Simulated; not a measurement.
# IrO2Br2, r2SCAN with spin-orbit coupling: a self-consistent calculation at fixed positions

Program: an electronic-structure code (development build), plane waves with its own PAW datasets. The cell is a known structure type with other elements put in, at an estimated volume. It was generated, and needn't be a real material.

## Input

Lengths are in Å, energies in eV and positions fractional. Keys for the starting density, mixing and convergence are left out.

```yaml
crystal:
  lattice:
    - [4.192067, 0.0, 0.0]
    - [-2.096034, 3.630439, 0.0]
    - [0.0, 0.0, 6.175215]
  atoms:
    - { symbol: Ir, position: [0.0, 0.0, 0.0], spin: 1, spin_axis: [0.0, 0.0, 1.0] }
    - { symbol: O, position: [0.3333, 0.6667, 0.2153] }
    - { symbol: O, position: [0.6667, 0.3333, 0.7847] }
    - { symbol: Br, position: [0.3333, 0.6667, 0.4537] }
    - { symbol: Br, position: [0.6667, 0.3333, 0.5463] }
kpoints:
  mp_grid: { grid: [5, 5, 3], shift: [0.0, 0.0, 0.0] }
magnetization:
  noncollinear: true
  spin_orbit: true
scf:
  occupations: { method: fermi_dirac }
hamiltonian:
  pseudopotentials: { kind: paw_fr }
  xc: r2scan
basis:
  ecutwfc: 500
```

## Result

- Free energy: -18621.7114 eV per cell, -3724.3423 eV per atom (its zero depends on the PAW datasets)
- Energy extrapolated to zero smearing: -18621.6726 eV per cell
- Valence electrons: 43
- k-points at the start of the run: 24
- Spin: spinor wavefunctions
- Total spin moment of the cell: about (0.0, 0.0, 2.2) μB

Electrons near each atom are the smooth valence density's integral over a sphere (radii in Å: Ir 1.40, O 0.95, Br 1.40). The spheres may overlap, only waves up to 11 Å⁻¹ are summed, and the values aren't ionic charges. The spin moments are the program's own, under a smooth weight round each atom that overlaps its neighbours', so an atom can show some of a neighbour's spin and they needn't add up to the total.

| Atom | Electrons | Spin moment (x, y, z), μB |
|---|---|---|
| Ir 1 | 15.30 | 0.00, 0.00, 1.50 |
| O 2 | 5.96 | 0.00, 0.00, 0.09 |
| O 3 | 5.96 | 0.00, 0.00, 0.09 |
| Br 4 | 7.89 | 0.00, 0.00, 0.02 |
| Br 5 | 7.89 | 0.00, 0.00, 0.02 |

Long-wave Fourier components of the smooth valence density, as its integral over the cell times exp(-iG·r), in electrons:

| h k l | d, Å | Re | Im |
|---|---|---|---|
| 0 0 1 | 6.175 | 6.66 | 0.00 |
| 0 1 0 | 3.630 | 3.22 | 0.00 |
| 1 0 0 | 3.630 | 3.22 | 0.00 |
| 1 -1 0 | 3.630 | 3.21 | 0.00 |
| 0 1 1 | 3.130 | 21.1 | 0.00 |
| 0 1 -1 | 3.130 | 3.12 | 0.00 |
| 1 0 1 | 3.130 | 3.12 | 0.00 |
| 1 0 -1 | 3.130 | 21.1 | 0.00 |
| 1 -1 1 | 3.130 | 21.1 | 0.00 |
| 1 -1 -1 | 3.130 | 3.12 | 0.00 |
| 0 0 2 | 3.088 | 7.13 | 0.00 |
| 0 1 2 | 2.352 | 10.8 | 0.00 |
| 0 1 -2 | 2.352 | 8.08 | 0.00 |
| 1 0 2 | 2.352 | 8.08 | 0.00 |

This state isn't known to be the ground state.
